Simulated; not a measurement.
# Li4S2O6F2N4P2, PBE: a self-consistent calculation at fixed positions

Program: an electronic-structure code (development build), plane waves with its own PAW datasets. The cell is a stack of two films. It was generated, and needn't be a real material.

## Input

Lengths are in Å, energies in eV and positions fractional. Keys for the starting density, mixing and convergence are left out.

```yaml
crystal:
  lattice:
    - [6.200097, -0.001525, 0.000128]
    - [0.331582, -5.336181, 0.000659]
    - [0.00016, -0.000947, 7.755527]
  atoms:
    - { symbol: Li, position: [0.664841, 0.600539, 0.331094] }
    - { symbol: Li, position: [0.055291, 0.207083, 0.332148] }
    - { symbol: S, position: [0.149015, 0.690602, 0.153688] }
    - { symbol: S, position: [0.568836, 0.111105, 0.512391] }
    - { symbol: O, position: [0.069568, 0.931786, 0.182751] }
    - { symbol: O, position: [0.319933, 0.189911, 0.479306] }
    - { symbol: O, position: [0.64584, 0.866785, 0.478495] }
    - { symbol: O, position: [0.386998, 0.6113, 0.184169] }
    - { symbol: F, position: [0.134265, 0.671677, 0.607807] }
    - { symbol: F, position: [0.584049, 0.134227, 0.053786] }
    - { symbol: O, position: [0.991236, 0.535758, 0.220353] }
    - { symbol: O, position: [0.724795, 0.271627, 0.447513] }
    - { symbol: "N", position: [0.028483, 0.204392, 0.772658] }
    - { symbol: "N", position: [0.284479, 0.784456, 0.823349] }
    - { symbol: "N", position: [0.446979, 0.280454, 0.824911] }
    - { symbol: "N", position: [0.694426, 0.704897, 0.77807] }
    - { symbol: P, position: [0.48954, 0.604995, 0.87488] }
    - { symbol: P, position: [0.239433, 0.104674, 0.877579] }
    - { symbol: Li, position: [0.987638, 0.603818, 0.879604] }
    - { symbol: Li, position: [0.740819, 0.10721, 0.878375] }
kpoints:
  mp_grid: { grid: [3, 4, 3], shift: [0.0, 0.5, 0.0] }
magnetization:
  spin_polarized: false
scf:
  occupations: { method: fermi_dirac }
  lower_state_search: "off"
hamiltonian:
  pseudopotentials: { kind: paw }
  xc: pbe
basis:
  ecutwfc: 420
```

## Result

- Free energy: -10683.0143 eV per cell, -534.1507 eV per atom (its zero depends on the PAW datasets)
- Energy extrapolated to zero smearing: -10682.8451 eV per cell
- Valence electrons: 104
- k-points at the start of the run: 18
- Spin: not polarised

Electrons near each atom are the smooth valence density's integral over a sphere (radii in Å: Li 1.40, S 1.32, O 0.95, F 0.96, N 1.02, P 1.39). The spheres may overlap, only waves up to 11 Å⁻¹ are summed, and the values aren't ionic charges.

| Atom | Electrons |
|---|---|
| Li 1 | 3.29 |
| Li 2 | 3.26 |
| S 3 | 9.57 |
| S 4 | 9.00 |
| O 5 | 6.08 |
| O 6 | 5.69 |
| O 7 | 6.03 |
| O 8 | 5.81 |
| F 9 | 6.53 |
| F 10 | 6.65 |
| O 11 | 6.01 |
| O 12 | 5.98 |
| N 13 | 4.82 |
| N 14 | 5.07 |
| N 15 | 4.94 |
| N 16 | 4.85 |
| P 17 | 6.49 |
| P 18 | 6.27 |
| Li 19 | 3.02 |
| Li 20 | 4.01 |

Long-wave Fourier components of the smooth valence density, as its integral over the cell times exp(-iG·r), in electrons:

| h k l | d, Å | Re | Im |
|---|---|---|---|
| 0 0 1 | 7.755 | 0.62 | 1.51 |
| 1 0 0 | 6.188 | -5.35 | -6.67 |
| 0 1 0 | 5.336 | 2.18 | 1.78 |
| 1 0 1 | 4.837 | 2.40 | -12.0 |
| 1 0 -1 | 4.837 | -0.18 | -0.75 |
| 0 1 1 | 4.397 | -0.27 | 7.27 |
| 0 1 -1 | 4.396 | -3.60 | 1.36 |
| 1 1 0 | 4.172 | 1.38 | 10.7 |
| 1 -1 0 | 3.922 | -12.0 | -4.23 |
| 0 0 2 | 3.878 | -3.75 | 4.48 |
| 1 1 1 | 3.674 | 11.0 | -2.91 |
| 1 1 -1 | 3.674 | 6.40 | 5.06 |
| 1 -1 -1 | 3.500 | 0.78 | -5.00 |
| 1 -1 1 | 3.500 | -1.02 | 2.28 |

This state isn't known to be the ground state.
